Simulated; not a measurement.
# Ca4Si4Mg4, PBE: a self-consistent calculation at fixed positions

Program: an electronic-structure code (development build), plane waves with its own PAW datasets. The cell is strained, with displaced atoms. It was generated, and needn't be a real material.

## Input

Lengths are in Å, energies in eV and positions fractional. Keys for the starting density, mixing and convergence are left out.

```yaml
crystal:
  lattice:
    - [7.333847, -0.036398, -0.027162]
    - [-0.021572, 4.39564, 0.038568]
    - [-0.030269, 0.072519, 8.479982]
  atoms:
    - { symbol: Ca, position: [0.020339, 0.217129, 0.696055] }
    - { symbol: Ca, position: [0.509801, 0.719683, 0.129024] }
    - { symbol: Ca, position: [0.537796, 0.260395, 0.802179] }
    - { symbol: Ca, position: [0.95777, 0.716857, 0.326244] }
    - { symbol: Si, position: [0.238386, 0.237621, 0.393238] }
    - { symbol: Si, position: [0.225067, 0.699894, 0.926224] }
    - { symbol: Si, position: [0.778811, 0.280964, 0.161289] }
    - { symbol: Si, position: [0.74781, 0.756572, 0.616052] }
    - { symbol: Mg, position: [0.126792, 0.30891, 0.085034] }
    - { symbol: Mg, position: [0.367514, 0.804301, 0.596732] }
    - { symbol: Mg, position: [0.655893, 0.15484, 0.402362] }
    - { symbol: Mg, position: [0.891553, 0.716726, 0.902806] }
kpoints:
  mp_grid: { grid: [3, 4, 2], shift: [0.0, 0.5, 0.0] }
magnetization:
  spin_polarized: false
scf:
  occupations: { method: fermi_dirac }
  lower_state_search: "off"
hamiltonian:
  pseudopotentials: { kind: paw }
  xc: pbe
basis:
  ecutwfc: 420
```

## Result

- Free energy: -17507.3085 eV per cell, -1458.9424 eV per atom (its zero depends on the PAW datasets)
- Energy extrapolated to zero smearing: -17507.2588 eV per cell
- Valence electrons: 96
- k-points at the start of the run: 12
- Spin: not polarised

Electrons near each atom are the smooth valence density's integral over a sphere (radii in Å: Ca 1.40, Si 1.40, Mg 1.40). The spheres may overlap, only waves up to 11 Å⁻¹ are summed, and the values aren't ionic charges.

| Atom | Electrons |
|---|---|
| Ca 1 | 8.51 |
| Ca 2 | 8.53 |
| Ca 3 | 8.45 |
| Ca 4 | 8.58 |
| Si 5 | 3.11 |
| Si 6 | 3.41 |
| Si 7 | 3.41 |
| Si 8 | 3.30 |
| Mg 9 | 9.19 |
| Mg 10 | 8.92 |
| Mg 11 | 9.13 |
| Mg 12 | 9.10 |

Long-wave Fourier components of the smooth valence density, as the integral over the cell of the density times exp(-iG·r), in electrons:

| h k l | d, Å | Re | Im |
|---|---|---|---|
| 0 0 1 | 8.479 | 1.94 | 1.77 |
| 1 0 0 | 7.333 | 3.53 | 3.81 |
| 1 0 -1 | 5.566 | 2.92 | -1.02 |
| 1 0 1 | 5.527 | 8.79 | -3.27 |
| 0 1 0 | 4.395 | -0.14 | 1.20 |
| 0 0 2 | 4.239 | -2.26 | -1.23 |
| 0 1 1 | 3.930 | -9.45 | 4.12 |
| 0 1 -1 | 3.875 | -13.5 | -1.05 |
| 1 -1 0 | 3.786 | -5.17 | 3.13 |
| 1 1 0 | 3.754 | -6.56 | 1.26 |
| 1 0 -2 | 3.682 | 14.6 | -10.3 |
| 2 0 0 | 3.667 | 14.9 | -2.02 |
| 1 0 2 | 3.659 | -18.3 | 0.99 |
| 1 -1 -1 | 3.481 | 7.89 | 0.25 |

This state isn't known to be the ground state.
